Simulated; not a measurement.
# Gd4Rb4Au4Hg, a composed functional: a self-consistent calculation at fixed positions

Program: an electronic-structure code (development build), plane waves with its own PAW datasets. The cell is a crystal's, with a point defect. It was generated, and needn't be a real material.

## Input

Lengths are in Å, energies in eV and positions fractional. Keys for the starting density, mixing and convergence are left out.

```yaml
crystal:
  lattice:
    - [-7.588319, 3.764195, 3.702368]
    - [3.690665, -3.74131, 7.174862]
    - [3.762081, 3.737601, -0.037562]
  atoms:
    - { symbol: Gd, position: [0.245312, 0.373779, 0.143447] }
    - { symbol: Gd, position: [0.232402, 0.889728, 0.616884] }
    - { symbol: Gd, position: [0.721284, 0.110863, 0.368517] }
    - { symbol: Gd, position: [0.769702, 0.642465, 0.96085] }
    - { symbol: Rb, position: [0.966122, 0.971385, 0.960927] }
    - { symbol: Rb, position: [0.002418, 0.522911, 0.549105] }
    - { symbol: Rb, position: [0.473564, 0.795918, 0.234003] }
    - { symbol: Rb, position: [0.483862, 0.257455, 0.757402] }
    - { symbol: Au, position: [0.14438, 0.189945, 0.578699] }
    - { symbol: Au, position: [0.136884, 0.720869, 0.030194] }
    - { symbol: Au, position: [0.636428, 0.942515, 0.854412] }
    - { symbol: Au, position: [0.58756, 0.438293, 0.281042] }
    - { symbol: Hg, position: [0.342662, 0.492901, 0.706243] }
kpoints:
  mp_grid: { grid: [2, 2, 4], shift: [0.0, 0.5, 0.0] }
magnetization:
  spin_polarized: false
scf:
  occupations: { method: cold, width: 0.2225 }
  lower_state_search: "off"
hamiltonian:
  pseudopotentials: { kind: paw }
  xc: { exchange: { rpbe: 0.11, rpw86: 0.89 }, correlation: lyp }
basis:
  ecutwfc: 420
```

## Result

- Free energy: -117404.3939 eV per cell, -9031.1072 eV per atom (its zero depends on the PAW datasets)
- Energy extrapolated to zero smearing: -117404.5891 eV per cell
- Valence electrons: 204
- k-points at the start of the run: 8
- Spin: not polarised

Electrons near each atom are the smooth valence density's integral over a sphere (radii in Å: Gd 1.40, Rb 1.40, Au 1.40, Hg 1.40). The spheres may overlap, only waves up to 11 Å⁻¹ are summed, and the values aren't ionic charges.

| Atom | Electrons |
|---|---|
| Gd 1 | 15.92 |
| Gd 2 | 15.89 |
| Gd 3 | 15.85 |
| Gd 4 | 15.84 |
| Rb 5 | 7.60 |
| Rb 6 | 7.57 |
| Rb 7 | 7.58 |
| Rb 8 | 7.67 |
| Au 9 | 17.90 |
| Au 10 | 17.95 |
| Au 11 | 17.92 |
| Au 12 | 17.85 |
| Hg 13 | 18.79 |

Long-wave Fourier components of the smooth valence density, as its integral over the cell times exp(-iG·r), in electrons:

| h k l | d, Å | Re | Im |
|---|---|---|---|
| 0 1 0 | 8.713 | -9.96 | 3.02 |
| 1 0 0 | 8.645 | -13.3 | -21.4 |
| 1 -1 0 | 6.862 | 15.6 | 8.75 |
| 1 1 0 | 5.602 | 5.47 | 27.4 |
| 1 0 -1 | 5.089 | -18.4 | 10.6 |
| 0 0 1 | 5.050 | 7.25 | 12.5 |
| 0 1 -1 | 4.505 | 1.56 | 20.7 |
| 1 -1 -1 | 4.491 | 9.41 | -9.57 |
| 0 2 0 | 4.357 | 14.9 | 10.6 |
| 2 0 0 | 4.323 | -36.7 | -42.9 |
| 1 1 -1 | 4.304 | -13.6 | 38.8 |
| 1 -2 0 | 4.247 | -47.8 | 46.1 |
| 0 1 1 | 4.245 | -19.8 | 50.1 |
| 2 -1 0 | 4.224 | -0.94 | -21.4 |

A later search on this cell and these settings reached a state 3.2 meV per atom lower, so the state above isn't the ground state.
